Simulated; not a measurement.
# Ag8Lu2, r2SCAN: a self-consistent calculation at fixed positions

Program: an electronic-structure code (development build), plane waves with its own PAW datasets. The cell is disordered. It was generated, and needn't be a real material.

## Input

Lengths are in Å, energies in eV and positions fractional. Keys for the starting density, mixing and convergence are left out.

```yaml
crystal:
  lattice:
    - [5.657451, 0.344122, -0.323109]
    - [0.18175, 5.219544, 0.106403]
    - [1.080749, -0.523091, 6.316172]
  atoms:
    - { symbol: Ag, position: [0.176829, 0.734861, 0.974707] }
    - { symbol: Ag, position: [0.116896, 0.102204, 0.736964] }
    - { symbol: Ag, position: [0.93506, 0.003525, 0.396481] }
    - { symbol: Ag, position: [0.586569, 0.528295, 0.027304] }
    - { symbol: Ag, position: [0.365733, 0.826595, 0.319529] }
    - { symbol: Ag, position: [0.974127, 0.410634, 0.192746] }
    - { symbol: Ag, position: [0.301388, 0.505596, 0.607414] }
    - { symbol: Ag, position: [0.556997, 0.982893, 0.637332] }
    - { symbol: Lu, position: [0.728165, 0.017002, 0.025262] }
    - { symbol: Lu, position: [0.799281, 0.488427, 0.615114] }
kpoints:
  mp_grid: { grid: [3, 4, 3], shift: [0.5, 0.0, 0.0] }
magnetization:
  spin_polarized: false
scf:
  occupations: { method: fermi_dirac }
  lower_state_search: "off"
hamiltonian:
  pseudopotentials: { kind: paw }
  xc: r2scan
basis:
  ecutwfc: 500
```

## Result

- Free energy: -90315.4874 eV per cell, -9031.5487 eV per atom (its zero depends on the PAW datasets)
- Energy extrapolated to zero smearing: -90315.4158 eV per cell
- Valence electrons: 202
- k-points at the start of the run: 19
- Spin: not polarised

Electrons near each atom are the smooth valence density's integral over a sphere (radii in Å: Ag 1.40, Lu 1.40). The spheres may overlap, only waves up to 11 Å⁻¹ are summed, and the values aren't ionic charges.

| Atom | Electrons |
|---|---|
| Ag 1 | 18.40 |
| Ag 2 | 18.40 |
| Ag 3 | 18.43 |
| Ag 4 | 18.42 |
| Ag 5 | 18.38 |
| Ag 6 | 18.28 |
| Ag 7 | 18.27 |
| Ag 8 | 18.40 |
| Lu 9 | 23.01 |
| Lu 10 | 22.96 |

Long-wave Fourier components of the smooth valence density, as its integral over the cell times exp(-iG·r), in electrons:

| h k l | d, Å | Re | Im |
|---|---|---|---|
| 0 0 1 | 6.379 | -1.64 | 10.0 |
| 1 0 0 | 5.616 | 9.03 | 11.9 |
| 0 1 0 | 5.189 | 5.38 | 13.3 |
| 1 0 1 | 4.472 | 2.02 | 0.90 |
| 0 1 -1 | 4.162 | -10.7 | 11.1 |
| 1 1 0 | 4.018 | 20.3 | -16.7 |
| 1 0 -1 | 3.998 | -7.45 | 16.9 |
| 0 1 1 | 3.901 | 10.3 | 3.97 |
| 1 -1 0 | 3.633 | -20.1 | 24.4 |
| 1 1 1 | 3.446 | 11.0 | 7.01 |
| 1 1 -1 | 3.356 | 15.4 | 26.0 |
| 1 -1 1 | 3.332 | 9.51 | 17.2 |
| 0 0 2 | 3.189 | 16.8 | -37.2 |
| 1 -1 -1 | 3.007 | -16.8 | -11.3 |

This state isn't known to be the ground state.
